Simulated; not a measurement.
# W4Cu8S16, a composed functional: a self-consistent calculation at fixed positions

Program: an electronic-structure code (development build), plane waves with its own PAW datasets. The cell is disordered. It was generated, and needn't be a real material.

## Input

Lengths are in Å, energies in eV and positions fractional. Keys for the starting density, mixing and convergence are left out.

```yaml
crystal:
  lattice:
    - [6.557918, 0.639227, -0.93142]
    - [-0.833866, 10.320277, -0.975071]
    - [-0.674048, -0.374388, 9.420414]
  atoms:
    - { symbol: W, position: [0.653271, 0.40881, 0.016609] }
    - { symbol: W, position: [0.674973, 0.919262, 0.58198] }
    - { symbol: W, position: [0.919517, 0.254803, 0.376821] }
    - { symbol: W, position: [0.45102, 0.142655, 0.799727] }
    - { symbol: Cu, position: [0.18402, 0.330324, 0.994701] }
    - { symbol: Cu, position: [0.764375, 0.702493, 0.128847] }
    - { symbol: Cu, position: [0.787509, 0.083011, 0.073953] }
    - { symbol: Cu, position: [0.015102, 0.701594, 0.670238] }
    - { symbol: Cu, position: [0.99353, 0.089698, 0.824134] }
    - { symbol: Cu, position: [0.439039, 0.665765, 0.612954] }
    - { symbol: Cu, position: [0.977896, 0.901983, 0.35907] }
    - { symbol: Cu, position: [0.978827, 0.844915, 0.953928] }
    - { symbol: S, position: [0.24337, 0.907264, 0.628995] }
    - { symbol: S, position: [0.742529, 0.248618, 0.641725] }
    - { symbol: S, position: [0.438774, 0.255438, 0.245681] }
    - { symbol: S, position: [0.121069, 0.333931, 0.692089] }
    - { symbol: S, position: [0.260219, 0.448442, 0.429442] }
    - { symbol: S, position: [0.366593, 0.205146, 0.492725] }
    - { symbol: S, position: [0.530342, 0.567938, 0.274043] }
    - { symbol: S, position: [0.198669, 0.045758, 0.213386] }
    - { symbol: S, position: [0.770809, 0.546396, 0.784936] }
    - { symbol: S, position: [0.134172, 0.553352, 0.181205] }
    - { symbol: S, position: [0.661216, 0.455961, 0.508859] }
    - { symbol: S, position: [0.215373, 0.573646, 0.904812] }
    - { symbol: S, position: [0.369521, 0.798581, 0.319274] }
    - { symbol: S, position: [0.923209, 0.588202, 0.383553] }
    - { symbol: S, position: [0.597746, 0.028528, 0.296161] }
    - { symbol: S, position: [0.403818, 0.847821, 0.060162] }
kpoints:
  mp_grid: { grid: [3, 2, 2], shift: [0.0, 0.5, 0.0] }
magnetization:
  spin_polarized: false
scf:
  occupations: { method: fermi_dirac, width: 0.1369 }
  lower_state_search: "off"
hamiltonian:
  pseudopotentials: { kind: paw }
  xc: { exchange: rpbe, correlation: pbe }
total_charge: 1
basis:
  ecutwfc: 420
```

## Result

- Free energy: -109091.8470 eV per cell, -3896.1374 eV per atom (its zero depends on the PAW datasets)
- Energy extrapolated to zero smearing: -109090.9169 eV per cell
- Valence electrons: 303
- k-points at the start of the run: 6
- Spin: not polarised

Electrons near each atom are the smooth valence density's integral over a sphere (radii in Å: W 1.40, Cu 1.40, S 1.32). The spheres may overlap, only waves up to 11 Å⁻¹ are summed, and the values aren't ionic charges.

| Atom | Electrons |
|---|---|
| W 1 | 11.64 |
| W 2 | 11.67 |
| W 3 | 11.67 |
| W 4 | 11.66 |
| Cu 5 | 17.94 |
| Cu 6 | 17.94 |
| Cu 7 | 17.94 |
| Cu 8 | 17.96 |
| Cu 9 | 17.93 |
| Cu 10 | 17.93 |
| Cu 11 | 17.93 |
| Cu 12 | 17.88 |
| S 13 | 4.97 |
| S 14 | 4.98 |
| S 15 | 4.96 |
| S 16 | 4.93 |
| S 17 | 4.99 |
| S 18 | 4.99 |
| S 19 | 5.00 |
| S 20 | 4.95 |
| S 21 | 4.94 |
| S 22 | 4.95 |
| S 23 | 5.01 |
| S 24 | 4.89 |
| S 25 | 4.93 |
| S 26 | 4.99 |
| S 27 | 4.98 |
| S 28 | 4.90 |

Long-wave Fourier components of the smooth valence density, as its integral over the cell times exp(-iG·r), in electrons:

| h k l | d, Å | Re | Im |
|---|---|---|---|
| 0 1 0 | 10.315 | 19.1 | 14.8 |
| 0 0 1 | 9.163 | 16.0 | 5.35 |
| 0 1 -1 | 7.314 | 6.34 | -21.4 |
| 1 0 0 | 6.501 | 41.1 | 19.8 |
| 0 1 1 | 6.465 | 5.65 | -21.7 |
| 1 0 -1 | 5.927 | 0.38 | 5.28 |
| 1 1 0 | 5.506 | 15.2 | 29.0 |
| 1 -1 0 | 5.494 | 36.9 | 5.26 |
| 1 1 -1 | 5.332 | -5.61 | 8.71 |
| 0 2 0 | 5.158 | -21.5 | -11.4 |
| 1 -1 -1 | 4.966 | 20.9 | 5.12 |
| 1 0 1 | 4.840 | 39.8 | 14.0 |
| 0 2 -1 | 4.753 | -20.1 | 12.3 |
| 0 0 2 | 4.582 | 14.5 | -14.7 |

This state isn't known to be the ground state.
